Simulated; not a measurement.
# F6PtMn, r2SCAN +U: a self-consistent calculation at fixed positions

Program: an electronic-structure code (development build), plane waves with its own PAW datasets. The cell matches entry 1536610 of the Crystallography Open Database, at 1.006 times its volume per atom.

## Input

Lengths are in Å, energies in eV and positions fractional. Keys for the starting density, mixing and convergence are left out.

```yaml
crystal:
  lattice:
    - [2.55019418, 1.47235887, 4.75301083]
    - [-2.55019418, 1.47235887, 4.75301083]
    - [0.0, -2.94470772, 4.75301083]
  atoms:
    - { symbol: F, position: [0.239, 0.649, 0.872] }
    - { symbol: F, position: [0.872, 0.239, 0.649] }
    - { symbol: F, position: [0.649, 0.872, 0.239] }
    - { symbol: F, position: [0.761, 0.351, 0.128] }
    - { symbol: F, position: [0.128, 0.761, 0.351] }
    - { symbol: F, position: [0.351, 0.128, 0.761] }
    - { symbol: Pt, position: [0.0, 0.0, 0.0] }
    - { symbol: Mn, position: [0.5, 0.5, 0.5] }
kpoints:
  mp_grid: { grid: [4, 4, 4], shift: [0.0, 0.0, 0.0] }
magnetization:
  spin_polarized: true
scf:
  occupations: { method: fermi_dirac, width: 0.0138 }
hamiltonian:
  pseudopotentials: { kind: paw }
  xc: r2scan
  hubbard:
    projectors: all-electron-ortho-atomic
    sites: [{ species: Mn, l: d, u_eff: 3.81 }]
basis:
  ecutwfc: 500
```

## Result

- Free energy: -21297.9278 eV per cell, -2662.2410 eV per atom (its zero depends on the PAW datasets)
- Energy extrapolated to zero smearing: -21297.9278 eV per cell
- Valence electrons: 75
- k-points at the start of the run: 14
- Spin: collinear
- Total spin moment of the cell: about 5.0 μB

Electrons near each atom are the smooth valence density's integral over a sphere (radii in Å: F 0.96, Pt 1.40, Mn 1.40). The spheres may overlap, only waves up to 11 Å⁻¹ are summed, and the values aren't ionic charges. The spin moments are the program's own, from other spheres that don't overlap.

| Atom | Electrons | Spin moment, μB |
|---|---|---|
| F 1 | 6.80 | 0.02 |
| F 2 | 6.80 | 0.02 |
| F 3 | 6.80 | 0.02 |
| F 4 | 6.80 | 0.02 |
| F 5 | 6.80 | 0.02 |
| F 6 | 6.80 | 0.02 |
| Pt 7 | 17.90 | 0.06 |
| Mn 8 | 14.23 | 4.20 |

Eigenvalues of the Hubbard occupation matrices (spin up; spin down):

- Mn 8 3d: 0.97 0.97 1.00 1.00 1.00; 0.02 0.02 0.03 0.06 0.06

Long-wave Fourier components of the smooth valence density, as its integral over the cell times exp(-iG·r), in electrons:

| h k l | d, Å | Re | Im |
|---|---|---|---|
| 1 1 1 | 4.753 | 4.09 | 0.00 |
| 0 0 1 | 4.219 | 3.47 | 0.00 |
| 0 1 0 | 4.219 | 3.47 | 0.00 |
| 1 0 0 | 4.219 | 3.47 | 0.00 |
| 0 1 1 | 3.755 | 30.2 | 0.00 |
| 1 0 1 | 3.755 | 30.2 | 0.00 |
| 1 1 0 | 3.755 | 30.2 | 0.00 |
| 1 1 2 | 2.774 | 14.2 | 0.00 |
| 1 2 1 | 2.774 | 14.2 | 0.00 |
| 2 1 1 | 2.774 | 14.2 | 0.00 |
| 1 -1 0 | 2.550 | 5.02 | 0.00 |
| 0 1 -1 | 2.550 | 5.02 | 0.00 |
| 1 0 -1 | 2.550 | 5.02 | 0.00 |
| 1 2 2 | 2.396 | -1.51 | 0.00 |

This state isn't known to be the ground state.
